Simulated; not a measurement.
# Ir4, r2SCAN: a self-consistent calculation at fixed positions

Program: an electronic-structure code (development build), plane waves with its own PAW datasets. The cell is a known structure type with other elements put in, at an estimated volume. It was generated, and needn't be a real material.

## Input

Lengths are in Å, energies in eV and positions fractional. Keys for the starting density, mixing and convergence are left out.

```yaml
crystal:
  lattice:
    - [6.70834712, 0.0, 0.0]
    - [0.0, 6.70834712, 0.0]
    - [0.0, 0.0, 6.70834712]
  atoms:
    - { symbol: Ir, position: [0.03, 0.03, 0.03] }
    - { symbol: Ir, position: [0.47, 0.97, 0.53] }
    - { symbol: Ir, position: [0.53, 0.47, 0.97] }
    - { symbol: Ir, position: [0.97, 0.53, 0.47] }
kpoints:
  mp_grid: { grid: [3, 3, 3], shift: [0.5, 0.5, 0.5] }
magnetization:
  spin_polarized: false
scf:
  occupations: { method: fermi_dirac, width: 0.0276 }
  lower_state_search: "off"
hamiltonian:
  pseudopotentials: { kind: paw }
  xc: r2scan
basis:
  ecutwfc: 500
```

## Result

- Free energy: -47761.3977 eV per cell, -11940.3494 eV per atom (its zero depends on the PAW datasets)
- Energy extrapolated to zero smearing: -47761.3203 eV per cell
- Valence electrons: 68
- k-points at the start of the run: 4
- Spin: not polarised

Electrons near each atom are the smooth valence density's integral over a sphere (radii in Å: Ir 1.40). The spheres may overlap, only waves up to 11 Å⁻¹ are summed, and the values aren't ionic charges.

| Atom | Electrons |
|---|---|
| Ir 1 | 15.26 |
| Ir 2 | 15.26 |
| Ir 3 | 15.26 |
| Ir 4 | 15.26 |

Long-wave Fourier components of the smooth valence density, as its integral over the cell times exp(-iG·r), in electrons:

| h k l | d, Å | Re | Im |
|---|---|---|---|
| 0 1 1 | 4.744 | 0.00 | -9.96 |
| 0 1 -1 | 4.744 | 0.00 | -9.96 |
| 1 0 1 | 4.744 | 0.00 | -9.96 |
| 1 0 -1 | 4.744 | 0.00 | 9.96 |
| 1 1 0 | 4.744 | 0.00 | -9.96 |
| 1 -1 0 | 4.744 | 0.00 | -9.96 |
| 1 1 1 | 3.873 | 45.7 | 0.32 |
| 1 1 -1 | 3.873 | 45.7 | -0.32 |
| 1 -1 1 | 3.873 | 45.7 | -0.32 |
| 1 -1 -1 | 3.873 | 45.7 | 0.32 |
| 0 0 2 | 3.354 | 40.7 | 0.00 |
| 0 2 0 | 3.354 | 40.7 | 0.00 |
| 2 0 0 | 3.354 | 40.7 | 0.00 |
| 0 1 2 | 3.000 | 0.00 | -14.4 |

This state isn't known to be the ground state.
